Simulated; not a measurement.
# Se6NbSn, r2SCAN with spin-orbit coupling: a self-consistent calculation at fixed positions

Program: an electronic-structure code (development build), plane waves with its own PAW datasets. The cell is a known structure type with other elements put in, then strained and with its atoms displaced. It was generated, and needn't be a real material.

## Input

Lengths are in Å, energies in eV and positions fractional. Keys for the starting density, mixing and convergence are left out.

```yaml
crystal:
  lattice:
    - [6.719019, 0.067763, 0.220727]
    - [-3.300825, 5.619022, -0.000165]
    - [0.159134, -3.654306, 5.621112]
  atoms:
    - { symbol: Se, position: [0.410775, 0.230441, 0.267953] }
    - { symbol: Se, position: [0.997531, 0.440044, 0.256496] }
    - { symbol: Se, position: [0.813116, 0.841955, 0.248408] }
    - { symbol: Se, position: [0.585542, 0.766471, 0.755028] }
    - { symbol: Se, position: [0.968194, 0.56556, 0.748757] }
    - { symbol: Se, position: [0.192232, 0.171144, 0.754608] }
    - { symbol: Nb, position: [0.494079, 0.987941, 0.503164], spin: 1, spin_axis: [0.99941, 0.01008, 0.03283] }
    - { symbol: Sn, position: [0.994159, 0.017898, 0.004124] }
kpoints:
  mp_grid: { grid: [3, 4, 3], shift: [0.5, 0.0, 0.0] }
magnetization:
  noncollinear: true
  spin_orbit: true
scf:
  occupations: { method: fermi_dirac, width: 0.0948 }
hamiltonian:
  pseudopotentials: { kind: paw_fr }
  xc: r2scan
basis:
  ecutwfc: 500
```

## Result

- Free energy: -43432.3313 eV per cell, -5429.0414 eV per atom (its zero depends on the PAW datasets)
- Energy extrapolated to zero smearing: -43432.2205 eV per cell
- Valence electrons: 123
- k-points at the start of the run: 36
- Spin: spinor wavefunctions
- Total spin moment of the cell: about (0.8, 0.0, 0.0) μB

Electrons near each atom are the smooth valence density's integral over a sphere (radii in Å: Se 1.40, Nb 1.40, Sn 1.40). The spheres may overlap, only waves up to 11 Å⁻¹ are summed, and the values aren't ionic charges. The spin moments are the program's own, under a smooth weight round each atom that overlaps its neighbours', so an atom can show some of a neighbour's spin and they needn't add up to the total.

| Atom | Electrons | Spin moment (x, y, z), μB |
|---|---|---|
| Se 1 | 14.81 | -0.12, 0.00, -0.01 |
| Se 2 | 14.90 | -0.04, 0.00, 0.00 |
| Se 3 | 14.96 | -0.17, 0.00, -0.01 |
| Se 4 | 14.87 | -0.08, 0.00, -0.01 |
| Se 5 | 14.84 | -0.03, 0.00, 0.00 |
| Se 6 | 14.97 | -0.17, 0.00, -0.01 |
| Nb 7 | 10.72 | 1.08, 0.01, 0.04 |
| Sn 8 | 12.73 | -0.01, 0.00, 0.00 |

Long-wave Fourier components of the smooth valence density, as its integral over the cell times exp(-iG·r), in electrons:

| h k l | d, Å | Re | Im |
|---|---|---|---|
| 0 0 1 | 5.682 | -0.04 | 0.00 |
| 1 0 0 | 5.639 | 15.5 | 2.59 |
| 1 -1 0 | 5.363 | 16.0 | -0.32 |
| 0 1 -1 | 5.301 | 16.3 | 1.06 |
| 1 -1 1 | 4.835 | 13.3 | 4.05 |
| 0 1 0 | 4.794 | 12.2 | -0.60 |
| 1 0 -1 | 4.638 | 11.9 | 2.85 |
| 1 0 1 | 3.572 | 25.0 | 0.09 |
| 1 -1 -1 | 3.357 | 23.3 | 1.35 |
| 2 -1 0 | 3.353 | -16.9 | -3.03 |
| 0 1 -2 | 3.341 | 20.0 | 0.22 |
| 1 1 -1 | 3.310 | -12.7 | 0.59 |
| 1 -2 1 | 3.258 | -13.1 | -2.64 |
| 1 -1 2 | 2.978 | -8.66 | 3.95 |

This state isn't known to be the ground state.
